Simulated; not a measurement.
# Pr2O2Tl2, r2SCAN +U: a self-consistent calculation at fixed positions

Program: an electronic-structure code (development build), plane waves with its own PAW datasets. The cell is a known structure type with other elements put in, at an estimated volume. It was generated, and needn't be a real material.

## Input

Lengths are in Å, energies in eV and positions fractional. Keys for the starting density, mixing and convergence are left out.

```yaml
crystal:
  lattice:
    - [4.0776266, 0.0, 0.0]
    - [0.0, 4.0776266, 0.0]
    - [0.0, 0.0, 6.85476039]
  atoms:
    - { symbol: Pr, position: [0.0, 0.5, 0.18], spin: 2.0 }
    - { symbol: Pr, position: [0.5, 0.0, 0.82], spin: -2.0 }
    - { symbol: O, position: [0.0, 0.0, 0.0], spin: 0.0 }
    - { symbol: O, position: [0.5, 0.5, 0.0], spin: 0.0 }
    - { symbol: Tl, position: [0.0, 0.5, 0.64], spin: 0.0 }
    - { symbol: Tl, position: [0.5, 0.0, 0.36], spin: 0.0 }
kpoints:
  mp_grid: { grid: [5, 5, 3], shift: [0.5, 0.5, 0.0] }
magnetization:
  spin_polarized: true
scf:
  occupations: { method: gaussian, width: 0.2197 }
hamiltonian:
  pseudopotentials: { kind: paw }
  xc: r2scan
  hubbard: { projectors: atomic, sites: [{ species: Pr, l: f, u_eff: 6.69 }] }
basis:
  ecutwfc: 500
```

## Result

- Free energy: -37955.4792 eV per cell, -6325.9132 eV per atom (its zero depends on the PAW datasets)
- Energy extrapolated to zero smearing: -37955.4541 eV per cell
- Valence electrons: 64
- k-points at the start of the run: 38 (the crystal's symmetry wasn't imposed)
- Spin: collinear
- Total spin moment of the cell: about 0.0 μB

Electrons near each atom are the smooth valence density's integral over a sphere (radii in Å: Pr 1.40, O 0.95, Tl 1.40). The spheres may overlap, only waves up to 11 Å⁻¹ are summed, and the values aren't ionic charges. The spin moments are the program's own, from other spheres that don't overlap.

| Atom | Electrons | Spin moment, μB |
|---|---|---|
| Pr 1 | 10.47 | 1.92 |
| Pr 2 | 10.47 | -1.92 |
| O 3 | 5.73 | 0.00 |
| O 4 | 5.73 | 0.00 |
| Tl 5 | 11.47 | 0.00 |
| Tl 6 | 11.47 | 0.00 |

Long-wave Fourier components of the smooth valence density, as its integral over the cell times exp(-iG·r), in electrons:

| h k l | d, Å | Re | Im |
|---|---|---|---|
| 0 0 1 | 6.855 | 6.15 | 0.00 |
| 0 1 1 | 3.505 | 0.00 | -0.16 |
| 0 1 -1 | 3.505 | 0.00 | 0.16 |
| 1 0 1 | 3.505 | 0.00 | 0.16 |
| 1 0 -1 | 3.505 | 0.00 | -0.16 |
| 0 0 2 | 3.427 | -1.49 | 0.00 |
| 1 1 0 | 2.883 | -14.8 | 0.00 |
| 1 -1 0 | 2.883 | -14.8 | 0.00 |
| 1 1 1 | 2.658 | 11.9 | -0.01 |
| 1 1 -1 | 2.658 | 11.9 | 0.01 |
| 1 -1 1 | 2.658 | 11.9 | 0.01 |
| 1 -1 -1 | 2.658 | 11.9 | -0.01 |
| 0 1 2 | 2.624 | 0.00 | 18.5 |
| 0 1 -2 | 2.624 | 0.00 | -18.5 |

This state isn't known to be the ground state. An open f shell has many self-consistent states, and a run often ends in a higher one.
